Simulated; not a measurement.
# Y2O4Cu2, r2SCAN +U: a self-consistent calculation at fixed positions

Program: an electronic-structure code (development build), plane waves with its own PAW datasets. The cell matches entry 1531596 of the Crystallography Open Database, at 1.006 times its volume per atom.

## Input

Lengths are in Å, energies in eV and positions fractional. Keys for the starting density, mixing and convergence are left out.

```yaml
crystal:
  lattice:
    - [3.54636384, 0.0, 0.0]
    - [-1.77318192, 3.07123707, 0.0]
    - [0.0, 0.0, 11.42769573]
  atoms:
    - { symbol: "Y", position: [0.0, 0.0, 0.0] }
    - { symbol: "Y", position: [0.0, 0.0, 0.5] }
    - { symbol: O, position: [0.3333, 0.6667, 0.0905] }
    - { symbol: O, position: [0.6666, 0.3333, 0.5905] }
    - { symbol: O, position: [0.3333, 0.6667, 0.4095] }
    - { symbol: O, position: [0.6667, 0.3334, 0.9095] }
    - { symbol: Cu, position: [0.3333, 0.6667, 0.25] }
    - { symbol: Cu, position: [0.6666, 0.3333, 0.75] }
kpoints:
  mp_grid: { grid: [6, 6, 2], shift: [0.0, 0.0, 0.0] }
magnetization:
  spin_polarized: true
scf:
  occupations: { method: fermi_dirac, width: 0.0315 }
hamiltonian:
  pseudopotentials: { kind: paw }
  xc: r2scan
  hubbard:
    projectors: all-electron-ortho-atomic
    sites: [{ species: Cu, l: d, u_eff: 3.72 }]
basis:
  ecutwfc: 500
```

## Result

- Free energy: -23265.5757 eV per cell, -2908.1970 eV per atom (its zero depends on the PAW datasets)
- Energy extrapolated to zero smearing: -23265.5757 eV per cell
- Valence electrons: 84
- k-points at the start of the run: 40
- Spin: collinear, with every site's spin moment under 0.01 μB

Electrons near each atom are the smooth valence density's integral over a sphere (radii in Å: Y 1.40, O 0.95, Cu 1.40). The spheres may overlap, only waves up to 11 Å⁻¹ are summed, and the values aren't ionic charges.

| Atom | Electrons |
|---|---|
| Y 1 | 8.97 |
| Y 2 | 8.97 |
| O 3 | 5.77 |
| O 4 | 5.77 |
| O 5 | 5.77 |
| O 6 | 5.77 |
| Cu 7 | 19.07 |
| Cu 8 | 19.07 |

Long-wave Fourier components of the smooth valence density, as its integral over the cell times exp(-iG·r), in electrons:

| h k l | d, Å | Re | Im |
|---|---|---|---|
| 0 0 2 | 5.714 | -8.40 | 0.00 |
| 1 0 0 | 3.071 | -13.3 | -0.01 |
| 1 -1 0 | 3.071 | -13.3 | -0.01 |
| 0 1 0 | 3.071 | -13.3 | 0.00 |
| 1 0 1 | 2.966 | -33.5 | -0.01 |
| 1 0 -1 | 2.966 | 33.5 | 0.01 |
| 1 -1 1 | 2.966 | 33.5 | 0.01 |
| 1 -1 -1 | 2.966 | -33.5 | -0.01 |
| 0 1 1 | 2.966 | 33.5 | 0.00 |
| 0 1 -1 | 2.966 | -33.5 | 0.00 |
| 0 0 4 | 2.857 | 27.3 | 0.00 |
| 1 0 2 | 2.705 | 19.6 | 0.01 |
| 1 0 -2 | 2.705 | 19.6 | 0.00 |
| 1 -1 2 | 2.705 | 19.6 | 0.00 |

This state isn't known to be the ground state.
